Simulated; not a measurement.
# MoO6CoSr2B, r2SCAN: a self-consistent calculation at fixed positions

Program: an electronic-structure code (development build), plane waves with its own PAW datasets. The cell is a crystal's, with a point defect. It was generated, and needn't be a real material.

## Input

Lengths are in Å, energies in eV and positions fractional. Keys for the starting density, mixing and convergence are left out.

```yaml
crystal:
  lattice:
    - [-0.011752, 4.100131, 4.09641]
    - [4.089082, -0.004272, 4.08893]
    - [4.091497, 4.095066, -0.006687]
  atoms:
    - { symbol: Mo, position: [0.002595, 0.996164, 0.999031] }
    - { symbol: O, position: [0.755438, 0.246238, 0.247361] }
    - { symbol: O, position: [0.24449, 0.748305, 0.256151] }
    - { symbol: O, position: [0.24931, 0.750207, 0.750177] }
    - { symbol: O, position: [0.754738, 0.257573, 0.742859] }
    - { symbol: O, position: [0.255003, 0.246978, 0.748585] }
    - { symbol: O, position: [0.750396, 0.748684, 0.249741] }
    - { symbol: Co, position: [0.504217, 0.496449, 0.497079] }
    - { symbol: Sr, position: [0.253922, 0.242048, 0.246971] }
    - { symbol: Sr, position: [0.749109, 0.750133, 0.751283] }
    - { symbol: B, position: [0.193304, 0.780951, 0.517406] }
kpoints:
  mp_grid: { grid: [4, 4, 4], shift: [0.5, 0.5, 0.0] }
magnetization:
  spin_polarized: false
scf:
  occupations: { method: gaussian, width: 0.2759 }
  lower_state_search: "off"
hamiltonian:
  pseudopotentials: { kind: paw }
  xc: r2scan
basis:
  ecutwfc: 500
```

## Result

- Free energy: -20779.2233 eV per cell, -1889.0203 eV per atom (its zero depends on the PAW datasets)
- Energy extrapolated to zero smearing: -20779.0732 eV per cell
- Valence electrons: 90
- k-points at the start of the run: 32
- Spin: not polarised

Electrons near each atom are the smooth valence density's integral over a sphere (radii in Å: Mo 1.40, O 0.95, Co 1.39, Sr 1.40, B 1.15). The spheres may overlap, only waves up to 11 Å⁻¹ are summed, and the values aren't ionic charges.

| Atom | Electrons |
|---|---|
| Mo 1 | 12.93 |
| O 2 | 5.65 |
| O 3 | 5.81 |
| O 4 | 5.84 |
| O 5 | 5.65 |
| O 6 | 5.66 |
| O 7 | 5.66 |
| Co 8 | 17.36 |
| Sr 9 | 8.01 |
| Sr 10 | 8.07 |
| B 11 | 4.40 |

Long-wave Fourier components of the smooth valence density, as its integral over the cell times exp(-iG·r), in electrons:

| h k l | d, Å | Re | Im |
|---|---|---|---|
| 1 0 0 | 4.740 | -3.24 | -1.45 |
| 0 0 1 | 4.733 | -6.57 | 0.05 |
| 0 1 0 | 4.729 | -3.55 | 1.73 |
| 1 1 1 | 4.722 | -6.52 | -0.21 |
| 1 0 1 | 4.100 | 21.4 | 1.41 |
| 0 1 1 | 4.096 | 21.3 | -1.48 |
| 1 1 0 | 4.096 | 23.6 | -0.04 |
| 1 0 -1 | 2.901 | 19.0 | 0.69 |
| 1 -1 0 | 2.901 | 18.7 | -1.98 |
| 2 1 1 | 2.898 | 19.1 | 1.24 |
| 0 1 -1 | 2.897 | 19.5 | -0.79 |
| 1 1 2 | 2.894 | 21.0 | 0.75 |
| 1 2 1 | 2.891 | 19.3 | -0.71 |
| 2 0 1 | 2.474 | -4.61 | 0.57 |

This state isn't known to be the ground state.
